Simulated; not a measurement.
# Na5SFeO2, PBEsol: a self-consistent calculation at fixed positions

Program: an electronic-structure code (development build), plane waves with its own PAW datasets. The cell is a known structure type with other elements put in, at an estimated volume. It was generated, and needn't be a real material.

## Input

Lengths are in Å, energies in eV and positions fractional. Keys for the starting density, mixing and convergence are left out.

```yaml
crystal:
  lattice:
    - [4.63076365, 0.0, 0.0]
    - [0.0, 4.63076365, 0.0]
    - [0.0, 0.0, 8.11343015]
  atoms:
    - { symbol: Na, position: [0.0, 0.0, 0.5] }
    - { symbol: S, position: [0.5, 0.5, 0.5] }
    - { symbol: Na, position: [0.0, 0.5, 0.2558] }
    - { symbol: Na, position: [0.5, 0.0, 0.2558] }
    - { symbol: Na, position: [0.0, 0.5, 0.7442] }
    - { symbol: Na, position: [0.5, 0.0, 0.7442] }
    - { symbol: Fe, position: [0.0, 0.0, 0.0] }
    - { symbol: O, position: [0.0, 0.0, 0.2187] }
    - { symbol: O, position: [0.0, 0.0, 0.7813] }
kpoints:
  mp_grid: { grid: [4, 4, 3], shift: [0.0, 0.0, 0.5] }
magnetization:
  spin_polarized: false
scf:
  occupations: { method: fermi_dirac }
  lower_state_search: "off"
hamiltonian:
  pseudopotentials: { kind: paw }
  xc: pbesol
basis:
  ecutwfc: 420
```

## Result

- Free energy: -13837.9953 eV per cell, -1537.5550 eV per atom (its zero depends on the PAW datasets)
- Energy extrapolated to zero smearing: -13837.8113 eV per cell
- Valence electrons: 79
- k-points at the start of the run: 12
- Spin: not polarised

Electrons near each atom are the smooth valence density's integral over a sphere (radii in Å: Na 1.40, S 1.32, Fe 1.40, O 0.95). The spheres may overlap, only waves up to 11 Å⁻¹ are summed, and the values aren't ionic charges.

| Atom | Electrons |
|---|---|
| Na 1 | 8.37 |
| S 2 | 5.21 |
| Na 3 | 8.35 |
| Na 4 | 8.35 |
| Na 5 | 8.35 |
| Na 6 | 8.35 |
| Fe 7 | 16.34 |
| O 8 | 5.65 |
| O 9 | 5.65 |

Long-wave Fourier components of the smooth valence density, as its integral over the cell times exp(-iG·r), in electrons:

| h k l | d, Å | Re | Im |
|---|---|---|---|
| 0 0 1 | 8.113 | 2.33 | 0.00 |
| 0 1 0 | 4.631 | 27.8 | 0.00 |
| 1 0 0 | 4.631 | 27.8 | 0.00 |
| 0 0 2 | 4.057 | -14.5 | 0.00 |
| 0 1 1 | 4.022 | 11.7 | 0.00 |
| 0 1 -1 | 4.022 | 11.7 | 0.00 |
| 1 0 1 | 4.022 | 11.7 | 0.00 |
| 1 0 -1 | 4.022 | 11.7 | 0.00 |
| 1 1 0 | 3.274 | 3.80 | 0.00 |
| 1 -1 0 | 3.274 | 3.80 | 0.00 |
| 0 1 2 | 3.051 | 6.96 | 0.00 |
| 0 1 -2 | 3.051 | 6.96 | 0.00 |
| 1 0 2 | 3.051 | 6.96 | 0.00 |
| 1 0 -2 | 3.051 | 6.96 | 0.00 |

This state isn't known to be the ground state.
